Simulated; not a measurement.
# Li2Ta2O6, r2SCAN: a self-consistent calculation at fixed positions

Program: an electronic-structure code (development build), plane waves with its own PAW datasets. The cell is disordered. It was generated, and needn't be a real material.

## Input

Lengths are in Å, energies in eV and positions fractional. Keys for the starting density, mixing and convergence are left out.

```yaml
crystal:
  lattice:
    - [5.579719, 0.123295, 0.333093]
    - [-0.723085, 5.113483, -1.747269]
    - [-0.162439, 0.98229, 3.544906]
  atoms:
    - { symbol: Li, position: [0.54851, 0.443456, 0.678762] }
    - { symbol: Li, position: [0.405306, 0.74941, 0.111229] }
    - { symbol: Ta, position: [0.771768, 0.125651, 0.071677] }
    - { symbol: Ta, position: [0.205984, 0.033363, 0.628723] }
    - { symbol: O, position: [0.064284, 0.552789, 0.047616] }
    - { symbol: O, position: [0.914103, 0.473774, 0.438364] }
    - { symbol: O, position: [0.184059, 0.297594, 0.150293] }
    - { symbol: O, position: [0.867654, 0.769003, 0.387452] }
    - { symbol: O, position: [0.60932, 0.846237, 0.583797] }
    - { symbol: O, position: [0.206489, 0.600386, 0.551631] }
kpoints:
  mp_grid: { grid: [3, 4, 5], shift: [0.5, 0.0, 0.5] }
magnetization:
  spin_polarized: false
scf:
  occupations: { method: fermi_dirac }
  lower_state_search: "off"
hamiltonian:
  pseudopotentials: { kind: paw }
  xc: r2scan
basis:
  ecutwfc: 500
```

## Result

- Free energy: -23690.5117 eV per cell, -2369.0512 eV per atom (its zero depends on the PAW datasets)
- Energy extrapolated to zero smearing: -23690.4344 eV per cell
- Valence electrons: 68
- k-points at the start of the run: 31
- Spin: not polarised

Electrons near each atom are the smooth valence density's integral over a sphere (radii in Å: Li 1.40, Ta 1.40, O 0.95). The spheres may overlap, only waves up to 11 Å⁻¹ are summed, and the values aren't ionic charges.

| Atom | Electrons |
|---|---|
| Li 1 | 2.88 |
| Li 2 | 3.26 |
| Ta 3 | 10.81 |
| Ta 4 | 10.82 |
| O 5 | 5.45 |
| O 6 | 5.54 |
| O 7 | 5.57 |
| O 8 | 5.51 |
| O 9 | 5.55 |
| O 10 | 5.54 |

Long-wave Fourier components of the smooth valence density, as the integral over the cell of the density times exp(-iG·r), in electrons:

| h k l | d, Å | Re | Im |
|---|---|---|---|
| 1 0 0 | 5.543 | 12.6 | -2.52 |
| 0 1 0 | 5.398 | 2.13 | 1.02 |
| 1 -1 0 | 4.146 | -6.11 | 6.76 |
| 0 0 1 | 3.677 | -7.17 | -3.35 |
| 1 1 0 | 3.638 | -7.96 | 1.76 |
| 0 1 -1 | 3.113 | 3.19 | -16.0 |
| 1 0 1 | 3.082 | 5.62 | -4.65 |
| 1 0 -1 | 3.046 | -4.98 | 9.04 |
| 0 1 1 | 2.970 | -1.66 | -6.12 |
| 1 -1 1 | 2.819 | 0.20 | 10.9 |
| 2 0 0 | 2.771 | -9.57 | -5.11 |
| 0 2 0 | 2.699 | 4.12 | -5.11 |
| 1 -1 -1 | 2.687 | -9.12 | 5.63 |
| 1 1 -1 | 2.620 | 0.01 | 0.86 |

This state isn't known to be the ground state.
